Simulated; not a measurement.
# Mo4N2, PBE with spin-orbit coupling: a self-consistent calculation at fixed positions

Program: an electronic-structure code (development build), plane waves with its own PAW datasets. The cell matches entry 1541975 of the Crystallography Open Database, at 1.012 times its volume per atom.

## Input

Lengths are in Å, energies in eV and positions fractional. Keys for the starting density, mixing and convergence are left out.

```yaml
crystal:
  lattice:
    - [0.0, 4.216575, 0.0]
    - [4.216575, 0.0, 0.0]
    - [2.108288, 2.108288, -4.015786]
  atoms:
    - { symbol: Mo, position: [0.258, 0.258, 0.484], spin: 2, spin_axis: [0.42152, 0.42152, -0.8029] }
    - { symbol: Mo, position: [0.008, 0.508, 0.984], spin: 2, spin_axis: [0.42152, 0.42152, -0.8029] }
    - { symbol: Mo, position: [0.492, 0.992, 0.016], spin: 2, spin_axis: [0.42152, 0.42152, -0.8029] }
    - { symbol: Mo, position: [0.742, 0.742, 0.516], spin: 2, spin_axis: [0.42152, 0.42152, -0.8029] }
    - { symbol: "N", position: [0.0, 0.0, 0.0] }
    - { symbol: "N", position: [0.75, 0.25, 0.5] }
kpoints:
  mp_grid: { grid: [5, 5, 5], shift: [0.0, 0.0, 0.0] }
magnetization:
  noncollinear: true
  spin_orbit: true
scf:
  occupations: { method: fermi_dirac }
hamiltonian:
  pseudopotentials: { kind: paw_fr }
  xc: pbe
basis:
  ecutwfc: 420
```

## Result

- Free energy: -20598.4237 eV per cell, -3433.0706 eV per atom (its zero depends on the PAW datasets)
- Energy extrapolated to zero smearing: -20598.3572 eV per cell
- Valence electrons: 66
- k-points at the start of the run: 39
- Spin: spinor wavefunctions, with every site's spin moment under 0.01 μB

Electrons near each atom are the smooth valence density's integral over a sphere (radii in Å: Mo 1.40, N 1.02). The spheres may overlap, only waves up to 11 Å⁻¹ are summed, and the values aren't ionic charges.

| Atom | Electrons |
|---|---|
| Mo 1 | 13.05 |
| Mo 2 | 13.05 |
| Mo 3 | 13.05 |
| Mo 4 | 13.05 |
| N 5 | 5.22 |
| N 6 | 5.22 |

Long-wave Fourier components of the smooth valence density, as its integral over the cell times exp(-iG·r), in electrons:

| h k l | d, Å | Re | Im |
|---|---|---|---|
| 0 1 1 | 3.733 | 2.78 | 2.78 |
| 1 0 1 | 3.733 | 2.78 | -2.78 |
| 0 1 0 | 3.733 | 2.78 | -2.78 |
| 1 0 0 | 3.733 | 2.78 | 2.78 |
| 1 1 2 | 2.394 | -17.7 | 0.00 |
| 1 -1 1 | 2.394 | -17.7 | 0.00 |
| 1 -1 -1 | 2.394 | -17.7 | 0.00 |
| 1 1 0 | 2.394 | -17.7 | 0.00 |
| 0 1 2 | 2.260 | 4.01 | -4.01 |
| 1 0 2 | 2.260 | 4.01 | 4.01 |
| 0 1 -1 | 2.260 | 4.01 | 4.01 |
| 1 0 -1 | 2.260 | 4.01 | -4.01 |
| 0 2 1 | 2.108 | 23.5 | 0.00 |
| 2 0 1 | 2.108 | 23.5 | 0.00 |

This state isn't known to be the ground state.
